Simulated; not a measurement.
# Li6P2, a composed functional: a self-consistent calculation at fixed positions

Program: an electronic-structure code (development build), plane waves with its own PAW datasets. The cell is strained, with displaced atoms. It was generated, and needn't be a real material.

## Input

Lengths are in Å, energies in eV and positions fractional. Keys for the starting density, mixing and convergence are left out.

```yaml
crystal:
  lattice:
    - [4.280598, 0.040595, -0.007735]
    - [-2.105143, 3.68716, 0.02122]
    - [-0.013823, 0.035807, 7.542258]
  atoms:
    - { symbol: Li, position: [0.0367, 0.00505, 0.258754] }
    - { symbol: Li, position: [0.005613, 0.996676, 0.738462] }
    - { symbol: Li, position: [0.324497, 0.677846, 0.589106] }
    - { symbol: Li, position: [0.664059, 0.335823, 0.080798] }
    - { symbol: Li, position: [0.317325, 0.669871, 0.923705] }
    - { symbol: Li, position: [0.662209, 0.348906, 0.42403] }
    - { symbol: P, position: [0.340696, 0.681365, 0.264335] }
    - { symbol: P, position: [0.656623, 0.330691, 0.750149] }
kpoints:
  mp_grid: { grid: [5, 5, 3], shift: [0.5, 0.5, 0.0] }
magnetization:
  spin_polarized: false
scf:
  occupations: { method: fermi_dirac, width: 0.0746 }
  lower_state_search: "off"
hamiltonian:
  pseudopotentials: { kind: paw }
  xc: { exchange: { rpbe: 0.18, pbe: 0.82 }, correlation: vwn5 }
basis:
  ecutwfc: 420
```

## Result

- Free energy: -2794.5070 eV per cell, -349.3134 eV per atom (its zero depends on the PAW datasets)
- Energy extrapolated to zero smearing: -2794.5070 eV per cell
- Valence electrons: 28
- k-points at the start of the run: 38
- Spin: not polarised

Electrons near each atom are the smooth valence density's integral over a sphere (radii in Å: Li 1.40, P 1.39). The spheres may overlap, only waves up to 11 Å⁻¹ are summed, and the values aren't ionic charges.

| Atom | Electrons |
|---|---|
| Li 1 | 2.93 |
| Li 2 | 2.89 |
| Li 3 | 2.80 |
| Li 4 | 2.71 |
| Li 5 | 2.70 |
| Li 6 | 2.78 |
| P 7 | 4.59 |
| P 8 | 4.59 |

Long-wave Fourier components of the smooth valence density, as its integral over the cell times exp(-iG·r), in electrons:

| h k l | d, Å | Re | Im |
|---|---|---|---|
| 0 0 1 | 7.542 | -0.68 | 0.13 |
| 0 0 2 | 3.771 | -5.53 | 0.22 |
| 1 0 0 | 3.737 | -3.01 | -0.78 |
| 0 1 0 | 3.707 | -2.62 | 0.29 |
| 1 -1 0 | 3.676 | -3.01 | -1.09 |
| 1 0 1 | 3.351 | -1.07 | 0.22 |
| 1 0 -1 | 3.347 | 0.95 | -0.03 |
| 0 1 1 | 3.339 | 0.69 | -0.27 |
| 1 -1 -1 | 3.315 | -0.82 | 0.16 |
| 0 1 -1 | 3.314 | -0.90 | -0.17 |
| 1 -1 1 | 3.295 | 0.17 | -0.14 |
| 1 0 2 | 2.656 | -3.62 | 0.47 |
| 0 1 2 | 2.656 | -4.37 | -0.28 |
| 1 0 -2 | 2.653 | -4.00 | 0.57 |

This state isn't known to be the ground state.
